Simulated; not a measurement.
# H3, r2SCAN: a self-consistent calculation at fixed positions

Program: an electronic-structure code (development build), plane waves with its own PAW datasets. The cell is a crystal's, with a point defect. It was generated, and needn't be a real material.

## Input

Lengths are in Å, energies in eV and positions fractional. Keys for the starting density, mixing and convergence are left out.

```yaml
crystal:
  lattice:
    - [-2.513272, -0.009385, 2.13033]
    - [2.562003, 0.024814, 2.1894]
    - [0.0171, 2.569681, 0.009351]
  atoms:
    - { symbol: H, position: [0.028371, 0.030712, 0.981082] }
    - { symbol: H, position: [0.000894, 0.499471, 0.489448] }
    - { symbol: H, position: [0.444435, 0.005209, 0.517042] }
kpoints:
  mp_grid: { grid: [6, 5, 7], shift: [0.5, 0.0, 0.0] }
magnetization:
  spin_polarized: false
scf:
  occupations: { method: fermi_dirac, width: 0.0189 }
  lower_state_search: "off"
hamiltonian:
  pseudopotentials: { kind: paw }
  xc: r2scan
basis:
  ecutwfc: 500
```

## Result

- Free energy: -41.9794 eV per cell, -13.9931 eV per atom (its zero depends on the PAW datasets)
- Energy extrapolated to zero smearing: -41.9788 eV per cell
- Valence electrons: 3
- k-points at the start of the run: 105
- Spin: not polarised

Electrons near each atom are the smooth valence density's integral over a sphere (radii in Å: H 0.66). The spheres may overlap, only waves up to 11 Å⁻¹ are summed, and the values aren't ionic charges.

| Atom | Electrons |
|---|---|
| H 1 | 0.39 |
| H 2 | 0.40 |
| H 3 | 0.41 |

Long-wave Fourier components of the smooth valence density, as its integral over the cell times exp(-iG·r), in electrons:

| h k l | d, Å | Re | Im |
|---|---|---|---|
| 0 1 0 | 3.326 | 0.57 | -0.16 |
| 1 0 0 | 3.252 | 0.61 | -0.36 |
| 0 0 1 | 2.570 | -0.47 | 0.09 |
| 1 -1 0 | 2.537 | -0.45 | -0.18 |
| 1 1 0 | 2.159 | -0.32 | -0.28 |
| 0 1 1 | 2.047 | 0.28 | 0.05 |
| 0 1 -1 | 2.020 | 0.24 | -0.14 |
| 1 0 -1 | 2.019 | 0.20 | 0.07 |
| 1 0 1 | 2.013 | 0.26 | 0.05 |
| 1 -1 -1 | 1.817 | 0.67 | 0.07 |
| 1 -1 1 | 1.793 | 0.68 | 0.11 |
| 0 2 0 | 1.663 | 0.56 | -0.08 |
| 1 1 1 | 1.659 | 0.56 | 0.01 |
| 1 1 -1 | 1.647 | 0.51 | -0.02 |

This state isn't known to be the ground state.
